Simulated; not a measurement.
# Fe2O6Ba2, r2SCAN: a self-consistent calculation at fixed positions

Program: an electronic-structure code (development build), plane waves with its own PAW datasets. The cell matches entry 4124844 of the Crystallography Open Database, at 0.985 times its volume per atom.

## Input

Lengths are in Å, energies in eV and positions fractional. Keys for the starting density, mixing and convergence are left out.

```yaml
crystal:
  lattice:
    - [3.99981058, 0.0, 3.99981058]
    - [0.0, 3.99981058, 0.0]
    - [3.99981058, 0.0, -3.99981058]
  atoms:
    - { symbol: Fe, position: [0.0, 0.5, 0.5], spin: 4.0 }
    - { symbol: Fe, position: [0.5, 0.5, 0.0], spin: -4.0 }
    - { symbol: O, position: [0.25, 0.5, 0.25] }
    - { symbol: O, position: [0.75, 0.5, 0.75] }
    - { symbol: O, position: [0.25, 0.5, 0.75] }
    - { symbol: O, position: [0.75, 0.5, 0.25] }
    - { symbol: O, position: [0.0, 0.0, 0.5] }
    - { symbol: O, position: [0.5, 0.0, 0.0] }
    - { symbol: Ba, position: [0.0, 0.0, 0.0] }
    - { symbol: Ba, position: [0.5, 0.0, 0.5] }
kpoints:
  mp_grid: { grid: [3, 5, 3], shift: [0.0, 0.0, 0.0] }
magnetization:
  spin_polarized: true
scf:
  occupations: { method: tetrahedron }
hamiltonian:
  pseudopotentials: { kind: paw }
  xc: r2scan
basis:
  ecutwfc: 500
```

## Result

- Free energy: -24318.4056 eV per cell, -2431.8406 eV per atom (its zero depends on the PAW datasets)
- Valence electrons: 88
- k-points at the start of the run: 9
- Spin: collinear
- Total spin moment of the cell: about -8.0 μB

Electrons near each atom are the smooth valence density's integral over a sphere (radii in Å: Fe 1.40, O 0.95, Ba 1.40). The spheres may overlap, only waves up to 11 Å⁻¹ are summed, and the values aren't ionic charges. The spin moments are the program's own, from other spheres that don't overlap.

| Atom | Electrons | Spin moment, μB |
|---|---|---|
| Fe 1 | 15.88 | -3.35 |
| Fe 2 | 15.88 | -3.35 |
| O 3 | 5.66 | -0.13 |
| O 4 | 5.66 | -0.13 |
| O 5 | 5.66 | -0.13 |
| O 6 | 5.66 | -0.13 |
| O 7 | 5.66 | -0.11 |
| O 8 | 5.65 | -0.11 |
| Ba 9 | 7.41 | -0.01 |
| Ba 10 | 7.41 | -0.01 |

Long-wave Fourier components of the smooth valence density, as its integral over the cell times exp(-iG·r), in electrons:

| h k l | d, Å | Re | Im |
|---|---|---|---|
| 0 1 0 | 4.000 | -25.2 | 0.00 |
| 1 0 1 | 4.000 | -25.1 | 0.00 |
| 1 0 -1 | 4.000 | -25.1 | 0.00 |
| 0 0 2 | 2.828 | 18.9 | 0.00 |
| 1 1 1 | 2.828 | 18.9 | 0.00 |
| 1 1 -1 | 2.828 | 18.9 | 0.00 |
| 1 -1 1 | 2.828 | 18.9 | 0.00 |
| 1 -1 -1 | 2.828 | 18.9 | 0.00 |
| 2 0 0 | 2.828 | 18.9 | 0.00 |
| 0 1 2 | 2.309 | 6.43 | 0.00 |
| 0 1 -2 | 2.309 | 6.43 | 0.00 |
| 2 1 0 | 2.309 | 6.43 | 0.00 |
| 2 -1 0 | 2.309 | 6.43 | 0.00 |
| 0 2 0 | 2.000 | 36.6 | 0.00 |

This state isn't known to be the ground state.
